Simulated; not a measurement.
# O4Na2Mn2, PBE with spin-orbit coupling: a self-consistent calculation at fixed positions

Program: an electronic-structure code (development build), plane waves with its own PAW datasets. The cell is strained, with displaced atoms. It was generated, and needn't be a real material.

## Input

Lengths are in Å, energies in eV and positions fractional. Keys for the starting density, mixing and convergence are left out.

```yaml
crystal:
  lattice:
    - [4.696402, -0.095104, -0.090405]
    - [-0.056863, 2.825442, 0.077365]
    - [-0.119593, 0.171168, 6.178147]
  atoms:
    - { symbol: O, position: [0.257133, 0.749461, 0.859492] }
    - { symbol: O, position: [0.744943, 0.245941, 0.13316] }
    - { symbol: Na, position: [0.236456, 0.234234, 0.122254] }
    - { symbol: Na, position: [0.761794, 0.755201, 0.880058] }
    - { symbol: Mn, position: [0.251548, 0.246507, 0.609942], spin: 4.5, spin_axis: [-0.01935, 0.02769, 0.99943] }
    - { symbol: Mn, position: [0.757774, 0.73827, 0.376909], spin: -4.5, spin_axis: [-0.01935, 0.02769, 0.99943] }
    - { symbol: O, position: [0.255197, 0.731976, 0.386539] }
    - { symbol: O, position: [0.742414, 0.264945, 0.622171] }
kpoints:
  mp_grid: { grid: [4, 6, 3], shift: [0.0, 0.0, 0.5] }
magnetization:
  noncollinear: true
  spin_orbit: true
scf:
  occupations: { method: fermi_dirac }
hamiltonian:
  pseudopotentials: { kind: paw_fr }
  xc: pbe
basis:
  ecutwfc: 420
```

## Result

- Free energy: -13042.3799 eV per cell, -1630.2975 eV per atom (its zero depends on the PAW datasets)
- Energy extrapolated to zero smearing: -13042.3634 eV per cell
- Valence electrons: 72
- k-points at the start of the run: 72
- Spin: spinor wavefunctions
- Total spin moment of the cell: about (-0.1, 0.0, 0.0) μB

Electrons near each atom are the smooth valence density's integral over a sphere (radii in Å: O 0.95, Na 1.40, Mn 1.40). The spheres may overlap, only waves up to 11 Å⁻¹ are summed, and the values aren't ionic charges. The spin moments are the program's own, under a smooth weight round each atom that overlaps its neighbours', so an atom can show some of a neighbour's spin and they needn't add up to the total.

| Atom | Electrons | Spin moment (x, y, z), μB |
|---|---|---|
| O 1 | 5.63 | 0.21, 0.01, 0.01 |
| O 2 | 5.64 | -0.24, -0.01, -0.01 |
| Na 3 | 8.89 | -0.01, 0.00, 0.00 |
| Na 4 | 8.97 | 0.01, 0.00, 0.00 |
| Mn 5 | 14.66 | 3.33, 0.16, 0.15 |
| Mn 6 | 14.51 | -3.40, -0.17, -0.16 |
| O 7 | 5.70 | 0.19, 0.01, 0.01 |
| O 8 | 5.65 | -0.09, -0.01, 0.00 |

Long-wave Fourier components of the smooth valence density, as the integral over the cell of the density times exp(-iG·r), in electrons:

| h k l | d, Å | Re | Im |
|---|---|---|---|
| 0 0 1 | 6.168 | -8.93 | -0.48 |
| 1 0 0 | 4.691 | 0.86 | 0.01 |
| 1 0 -1 | 3.802 | -5.72 | 1.72 |
| 1 0 1 | 3.669 | 6.68 | 0.43 |
| 0 0 2 | 3.084 | 2.32 | 0.08 |
| 0 1 0 | 2.821 | -0.46 | 0.01 |
| 1 0 -2 | 2.622 | 15.1 | -1.94 |
| 0 1 1 | 2.619 | 4.75 | 0.60 |
| 1 0 2 | 2.534 | -14.8 | -0.92 |
| 0 1 -1 | 2.514 | -1.39 | 0.05 |
| 1 -1 0 | 2.460 | 14.8 | -1.55 |
| 1 1 0 | 2.377 | -14.5 | -0.60 |
| 2 0 0 | 2.346 | -43.5 | 0.87 |
| 1 -1 -1 | 2.339 | -3.78 | 1.60 |

This state isn't known to be the ground state.
